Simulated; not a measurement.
# La4Ir4Si4, PBE: a self-consistent calculation at fixed positions

Program: an electronic-structure code (development build), plane waves with its own PAW datasets. The cell is a known structure type with other elements put in, then strained and with its atoms displaced. It was generated, and needn't be a real material.

## Input

Lengths are in Å, energies in eV and positions fractional. Keys for the starting density, mixing and convergence are left out.

```yaml
crystal:
  lattice:
    - [6.457369, 0.081696, 0.239705]
    - [0.081696, 6.030002, -0.171743]
    - [0.239705, -0.171743, 6.306687]
  atoms:
    - { symbol: La, position: [0.128554, 0.132672, 0.126325] }
    - { symbol: La, position: [0.365052, 0.860664, 0.628467] }
    - { symbol: La, position: [0.653187, 0.363776, 0.867774] }
    - { symbol: La, position: [0.844182, 0.615797, 0.36413] }
    - { symbol: Ir, position: [0.414491, 0.422099, 0.439443] }
    - { symbol: Ir, position: [0.081804, 0.564362, 0.926975] }
    - { symbol: Ir, position: [0.912306, 0.084295, 0.574099] }
    - { symbol: Ir, position: [0.561767, 0.93128, 0.07947] }
    - { symbol: Si, position: [0.841351, 0.839211, 0.818402] }
    - { symbol: Si, position: [0.658603, 0.15713, 0.341312] }
    - { symbol: Si, position: [0.338381, 0.662281, 0.163611] }
    - { symbol: Si, position: [0.156578, 0.354302, 0.676939] }
kpoints:
  mp_grid: { grid: [3, 3, 3], shift: [0.5, 0.5, 0.0] }
magnetization:
  spin_polarized: false
scf:
  occupations: { method: fermi_dirac }
  lower_state_search: "off"
hamiltonian:
  pseudopotentials: { kind: paw }
  xc: pbe
basis:
  ecutwfc: 420
```

## Result

- Free energy: -75294.3555 eV per cell, -6274.5296 eV per atom (its zero depends on the PAW datasets)
- Energy extrapolated to zero smearing: -75294.2790 eV per cell
- Valence electrons: 128
- k-points at the start of the run: 14
- Spin: not polarised

Electrons near each atom are the smooth valence density's integral over a sphere (radii in Å: La 1.40, Ir 1.40, Si 1.40). The spheres may overlap, only waves up to 11 Å⁻¹ are summed, and the values aren't ionic charges.

| Atom | Electrons |
|---|---|
| La 1 | 8.29 |
| La 2 | 8.29 |
| La 3 | 8.30 |
| La 4 | 8.28 |
| Ir 5 | 16.41 |
| Ir 6 | 16.54 |
| Ir 7 | 16.37 |
| Ir 8 | 16.37 |
| Si 9 | 3.96 |
| Si 10 | 4.23 |
| Si 11 | 3.94 |
| Si 12 | 4.77 |

Long-wave Fourier components of the smooth valence density, as its integral over the cell times exp(-iG·r), in electrons:

| h k l | d, Å | Re | Im |
|---|---|---|---|
| 1 0 0 | 6.441 | -0.73 | -0.01 |
| 0 0 1 | 6.286 | -0.65 | 0.91 |
| 0 1 0 | 6.021 | -1.35 | -2.75 |
| 1 0 1 | 4.681 | 1.25 | 11.1 |
| 0 1 -1 | 4.478 | -0.20 | 13.2 |
| 1 1 0 | 4.465 | -0.46 | 10.4 |
| 1 0 -1 | 4.337 | 1.49 | -14.1 |
| 1 -1 0 | 4.336 | -3.73 | 14.9 |
| 0 1 1 | 4.229 | 1.41 | 10.1 |
| 1 -1 1 | 3.734 | -28.0 | -9.41 |
| 1 1 1 | 3.658 | -27.5 | 8.39 |
| 1 1 -1 | 3.622 | -24.3 | -11.4 |
| 1 -1 -1 | 3.424 | -24.3 | 6.80 |
| 2 0 0 | 3.221 | 16.9 | 2.17 |

This state isn't known to be the ground state.
